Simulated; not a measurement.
# Br8Pb4, a composed functional: a self-consistent calculation at fixed positions

Program: an electronic-structure code (development build), plane waves with its own PAW datasets. The cell is a slab in vacuum. It was generated, and needn't be a real material.

## Input

Lengths are in Å, energies in eV and positions fractional. Keys for the starting density, mixing and convergence are left out.

```yaml
crystal:
  lattice:
    - [4.754647, 0.0, 0.0]
    - [-0.127208, 8.068311, 0.0]
    - [0.0, 0.0, 25.10169292]
  atoms:
    - { symbol: Br, position: [0.255112, 0.866369, 0.43042665] }
    - { symbol: Br, position: [0.761437, 0.142368, 0.37213587] }
    - { symbol: Br, position: [0.310178, 0.365422, 0.5669648] }
    - { symbol: Br, position: [0.824093, 0.658207, 0.62881711] }
    - { symbol: Br, position: [0.294036, 0.483534, 0.33862258] }
    - { symbol: Br, position: [0.783327, 0.523817, 0.45972607] }
    - { symbol: Br, position: [0.350292, 0.002334, 0.66137742] }
    - { symbol: Br, position: [0.818925, 0.02465, 0.53556339] }
    - { symbol: Pb, position: [0.293621, 0.257761, 0.43492963] }
    - { symbol: Pb, position: [0.771527, 0.741203, 0.36479866] }
    - { symbol: Pb, position: [0.326882, 0.787687, 0.56425083] }
    - { symbol: Pb, position: [0.83649, 0.24633, 0.63037714] }
kpoints:
  mp_grid: { grid: [4, 3, 1], shift: [0.5, 0.0, 0.0] }
magnetization:
  spin_polarized: false
scf:
  occupations: { method: fermi_dirac, width: 0.0226 }
  lower_state_search: "off"
hamiltonian:
  pseudopotentials: { kind: paw }
  xc: { exchange: { rpw86: 0.55, pbe: 0.45 }, correlation: vwn5 }
efield:
  axis: 3
  dipole_correction: true
  amplitude: 0.167
basis:
  ecutwfc: 420
```

## Result

- Free energy: -70952.9522 eV per cell, -5912.7460 eV per atom (its zero depends on the PAW datasets)
- Energy extrapolated to zero smearing: -70952.9522 eV per cell
- Valence electrons: 112
- k-points at the start of the run: 6
- Spin: not polarised

Electrons near each atom are the smooth valence density's integral over a sphere (radii in Å: Br 1.40, Pb 1.40). The spheres may overlap, only waves up to 11 Å⁻¹ are summed, and the values aren't ionic charges.

| Atom | Electrons |
|---|---|
| Br 1 | 6.10 |
| Br 2 | 6.09 |
| Br 3 | 6.10 |
| Br 4 | 6.06 |
| Br 5 | 6.05 |
| Br 6 | 6.07 |
| Br 7 | 6.05 |
| Br 8 | 6.10 |
| Pb 9 | 11.77 |
| Pb 10 | 11.76 |
| Pb 11 | 11.76 |
| Pb 12 | 11.77 |

Long-wave Fourier components of the smooth valence density, as the integral over the cell of the density times exp(-iG·r), in electrons:

| h k l | d, Å | Re | Im |
|---|---|---|---|
| 0 0 1 | 25.102 | -86.8 | -0.67 |
| 0 0 2 | 12.551 | 29.8 | 0.55 |
| 0 0 3 | 8.367 | 20.4 | 0.27 |
| 0 1 0 | 8.068 | 2.40 | -0.77 |
| 0 1 1 | 7.681 | 2.76 | 7.69 |
| 0 1 -1 | 7.681 | -7.19 | -6.08 |
| 0 1 2 | 6.787 | -2.30 | -7.26 |
| 0 1 -2 | 6.787 | 5.65 | 5.70 |
| 0 0 4 | 6.275 | -37.6 | -0.95 |
| 0 1 3 | 5.808 | -5.08 | 0.75 |
| 0 1 -3 | 5.808 | 3.32 | 0.17 |
| 0 0 5 | 5.020 | 25.1 | 0.80 |
| 0 1 4 | 4.954 | 14.9 | 3.59 |
| 0 1 -4 | 4.954 | -14.8 | -3.13 |

This state isn't known to be the ground state.
